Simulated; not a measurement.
# Nb4Pt4Si4, r2SCAN: a self-consistent calculation at fixed positions

Program: an electronic-structure code (development build), plane waves with its own PAW datasets. The cell matches entry 1522281 of the Crystallography Open Database, at 1.048 times its volume per atom.

## Input

Lengths are in Å, energies in eV and positions fractional. Keys for the starting density, mixing and convergence are left out.

```yaml
crystal:
  lattice:
    - [6.511918, 0.0, 0.0]
    - [0.0, 3.877085, 0.0]
    - [0.0, 0.0, 7.471793]
  atoms:
    - { symbol: Nb, position: [0.0264, 0.25, 0.1687] }
    - { symbol: Nb, position: [0.4736, 0.75, 0.6687] }
    - { symbol: Nb, position: [0.5264, 0.25, 0.3313] }
    - { symbol: Nb, position: [0.9736, 0.75, 0.8313] }
    - { symbol: Pt, position: [0.1506, 0.25, 0.5637] }
    - { symbol: Pt, position: [0.3494, 0.75, 0.0637] }
    - { symbol: Pt, position: [0.6506, 0.25, 0.9363] }
    - { symbol: Pt, position: [0.8494, 0.75, 0.4363] }
    - { symbol: Si, position: [0.7706, 0.25, 0.6308] }
    - { symbol: Si, position: [0.7294, 0.75, 0.1308] }
    - { symbol: Si, position: [0.2706, 0.25, 0.8692] }
    - { symbol: Si, position: [0.2294, 0.75, 0.3692] }
kpoints:
  mp_grid: { grid: [3, 5, 3], shift: [0.5, 0.0, 0.0] }
magnetization:
  spin_polarized: false
scf:
  occupations: { method: fermi_dirac, width: 0.0599 }
  lower_state_search: "off"
hamiltonian:
  pseudopotentials: { kind: paw }
  xc: r2scan
basis:
  ecutwfc: 500
```

## Result

- Free energy: -70968.0718 eV per cell, -5914.0060 eV per atom (its zero depends on the PAW datasets)
- Energy extrapolated to zero smearing: -70968.0354 eV per cell
- Valence electrons: 140
- k-points at the start of the run: 12
- Spin: not polarised

Electrons near each atom are the smooth valence density's integral over a sphere (radii in Å: Nb 1.40, Pt 1.40, Si 1.40). The spheres may overlap, only waves up to 11 Å⁻¹ are summed, and the values aren't ionic charges.

| Atom | Electrons |
|---|---|
| Nb 1 | 11.22 |
| Nb 2 | 11.22 |
| Nb 3 | 11.22 |
| Nb 4 | 11.22 |
| Pt 5 | 17.31 |
| Pt 6 | 17.31 |
| Pt 7 | 17.31 |
| Pt 8 | 17.31 |
| Si 9 | 3.92 |
| Si 10 | 3.92 |
| Si 11 | 3.92 |
| Si 12 | 3.92 |

Long-wave Fourier components of the smooth valence density, as its integral over the cell times exp(-iG·r), in electrons:

| h k l | d, Å | Re | Im |
|---|---|---|---|
| 1 0 1 | 4.909 | -13.4 | 0.00 |
| 1 0 -1 | 4.909 | -13.4 | 0.00 |
| 0 0 2 | 3.736 | 18.1 | 0.00 |
| 0 1 1 | 3.441 | -3.62 | 0.00 |
| 0 1 -1 | 3.441 | 3.62 | 0.00 |
| 2 0 0 | 3.256 | 7.80 | 0.00 |
| 1 0 2 | 3.240 | -26.1 | 0.00 |
| 1 0 -2 | 3.240 | 26.1 | 0.00 |
| 1 1 1 | 3.043 | 27.7 | 0.00 |
| 1 1 -1 | 3.043 | 27.7 | 0.00 |
| 1 -1 1 | 3.043 | -27.7 | 0.00 |
| 1 -1 -1 | 3.043 | -27.7 | 0.00 |
| 2 0 1 | 2.985 | 7.65 | 0.00 |
| 2 0 -1 | 2.985 | -7.65 | 0.00 |

This state isn't known to be the ground state.
